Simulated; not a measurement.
# VNiCu2, a composed functional: a self-consistent calculation at fixed positions

Program: an electronic-structure code (development build), plane waves with its own PAW datasets. The cell is a known structure type with other elements put in, at an estimated volume. It was generated, and needn't be a real material.

## Input

Lengths are in Å, energies in eV and positions fractional. Keys for the starting density, mixing and convergence are left out.

```yaml
crystal:
  lattice:
    - [3.572743, 0.0, 0.0]
    - [0.0, 3.572743, 0.0]
    - [0.0, 0.0, 3.572743]
  atoms:
    - { symbol: V, position: [0.5, 0.5, 0.0], spin: 2.0 }
    - { symbol: Ni, position: [0.0, 0.0, 0.0], spin: 2.0 }
    - { symbol: Cu, position: [0.0, 0.5, 0.5], spin: 1.0 }
    - { symbol: Cu, position: [0.5, 0.0, 0.5], spin: 1.0 }
kpoints:
  mp_grid: { grid: [5, 5, 5], shift: [0, 0, 0] }
magnetization:
  spin_polarized: true
scf:
  occupations: { method: gaussian, width: 0.2765 }
hamiltonian:
  pseudopotentials: { kind: paw }
  xc:
    exchange: pbe
    correlation: pbe
    exx: { coeff: 0.438, omega: 0.181 }
basis:
  ecutwfc: 420
```

## Result

- Free energy: -21994.2514 eV per cell, -5498.5629 eV per atom (its zero depends on the PAW datasets)
- Energy extrapolated to zero smearing: -21994.2381 eV per cell
- Valence electrons: 69
- k-points at the start of the run: 18
- Spin: collinear
- Total spin moment of the cell: about 3.0 μB

Electrons near each atom are the smooth valence density's integral over a sphere (radii in Å: V 1.40, Ni 1.38, Cu 1.40). The spheres may overlap, only waves up to 11 Å⁻¹ are summed, and the values aren't ionic charges. The spin moments are the program's own, from other spheres that don't overlap.

| Atom | Electrons | Spin moment, μB |
|---|---|---|
| V 1 | 12.49 | 2.53 |
| Ni 2 | 17.95 | -0.67 |
| Cu 3 | 19.09 | 0.22 |
| Cu 4 | 19.09 | 0.22 |

Long-wave Fourier components of the smooth valence density, as its integral over the cell times exp(-iG·r), in electrons:

| h k l | d, Å | Re | Im |
|---|---|---|---|
| 0 0 1 | 3.573 | -7.39 | 0.00 |
| 0 1 0 | 3.573 | 5.34 | 0.00 |
| 1 0 0 | 3.573 | 5.34 | 0.00 |
| 0 1 1 | 2.526 | 5.15 | 0.00 |
| 0 1 -1 | 2.526 | 5.15 | 0.00 |
| 1 0 1 | 2.526 | 5.15 | 0.00 |
| 1 0 -1 | 2.526 | 5.15 | 0.00 |
| 1 1 0 | 2.526 | -7.11 | 0.00 |
| 1 -1 0 | 2.526 | -7.11 | 0.00 |
| 1 1 1 | 2.063 | 40.1 | 0.00 |
| 1 1 -1 | 2.063 | 40.1 | 0.00 |
| 1 -1 1 | 2.063 | 40.1 | 0.00 |
| 1 -1 -1 | 2.063 | 40.1 | 0.00 |
| 0 0 2 | 1.786 | 35.1 | 0.00 |

This state isn't known to be the ground state.
